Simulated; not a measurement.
# Sr2Cr2B2O6, a composed functional: a self-consistent calculation at fixed positions

Program: an electronic-structure code (development build), plane waves with its own PAW datasets. The cell is a known structure type with other elements put in, at an estimated volume. It was generated, and needn't be a real material.

## Input

Lengths are in Å, energies in eV and positions fractional. Keys for the starting density, mixing and convergence are left out.

```yaml
crystal:
  lattice:
    - [5.297698, 0.0, 0.0]
    - [2.600052, 4.694475, 0.0]
    - [2.084689, 1.708342, 6.188344]
  atoms:
    - { symbol: Sr, position: [0.7419, 0.1288, 0.1632] }
    - { symbol: Sr, position: [0.2581, 0.8712, 0.8368] }
    - { symbol: Cr, position: [0.3572, 0.7275, 0.3424] }
    - { symbol: Cr, position: [0.6428, 0.2725, 0.6576] }
    - { symbol: B, position: [0.0705, 0.403, 0.2692] }
    - { symbol: B, position: [0.9295, 0.597, 0.7308] }
    - { symbol: O, position: [0.1246, 0.688, 0.20826] }
    - { symbol: O, position: [0.8754, 0.312, 0.79174] }
    - { symbol: O, position: [0.3294, 0.0983, 0.2598] }
    - { symbol: O, position: [0.6706, 0.9017, 0.7402] }
    - { symbol: O, position: [0.2565, 0.5768, 0.66029] }
    - { symbol: O, position: [0.7435, 0.4232, 0.33971] }
kpoints:
  mp_grid: { grid: [4, 4, 3], shift: [0.5, 0.5, 0.5] }
magnetization:
  spin_polarized: false
scf:
  occupations: { method: fermi_dirac, width: 0.0388 }
  lower_state_search: "off"
hamiltonian:
  pseudopotentials: { kind: paw }
  xc: { exchange: pbe, correlation: pbe }
basis:
  ecutwfc: 420
```

## Result

- Free energy: -17559.4049 eV per cell, -1463.2837 eV per atom (its zero depends on the PAW datasets)
- Energy extrapolated to zero smearing: -17559.3723 eV per cell
- Valence electrons: 90
- k-points at the start of the run: 24
- Spin: not polarised

Electrons near each atom are the smooth valence density's integral over a sphere (radii in Å: Sr 1.40, Cr 1.40, B 1.15, O 0.95). The spheres may overlap, only waves up to 11 Å⁻¹ are summed, and the values aren't ionic charges.

| Atom | Electrons |
|---|---|
| Sr 1 | 8.44 |
| Sr 2 | 8.44 |
| Cr 3 | 14.50 |
| Cr 4 | 14.50 |
| B 5 | 3.43 |
| B 6 | 3.43 |
| O 7 | 5.83 |
| O 8 | 5.83 |
| O 9 | 5.82 |
| O 10 | 5.82 |
| O 11 | 5.78 |
| O 12 | 5.78 |

Long-wave Fourier components of the smooth valence density, as its integral over the cell times exp(-iG·r), in electrons:

| h k l | d, Å | Re | Im |
|---|---|---|---|
| 0 0 1 | 6.188 | -9.70 | 0.00 |
| 1 0 0 | 4.575 | -9.47 | 0.00 |
| 0 1 0 | 4.525 | -1.82 | 0.00 |
| 1 1 1 | 4.384 | -11.7 | 0.00 |
| 0 1 1 | 4.228 | 17.7 | 0.00 |
| 1 1 0 | 4.220 | 24.4 | 0.00 |
| 1 0 1 | 3.995 | -3.26 | 0.00 |
| 1 0 -1 | 3.428 | 20.7 | 0.00 |
| 0 1 -1 | 3.263 | 0.65 | 0.00 |
| 1 1 2 | 3.160 | 23.2 | 0.00 |
| 0 0 2 | 3.094 | -35.3 | 0.00 |
| 1 1 -1 | 2.982 | -1.36 | 0.00 |
| 0 1 2 | 2.945 | -15.0 | 0.00 |
| 1 0 2 | 2.776 | 12.8 | 0.00 |

This state isn't known to be the ground state.
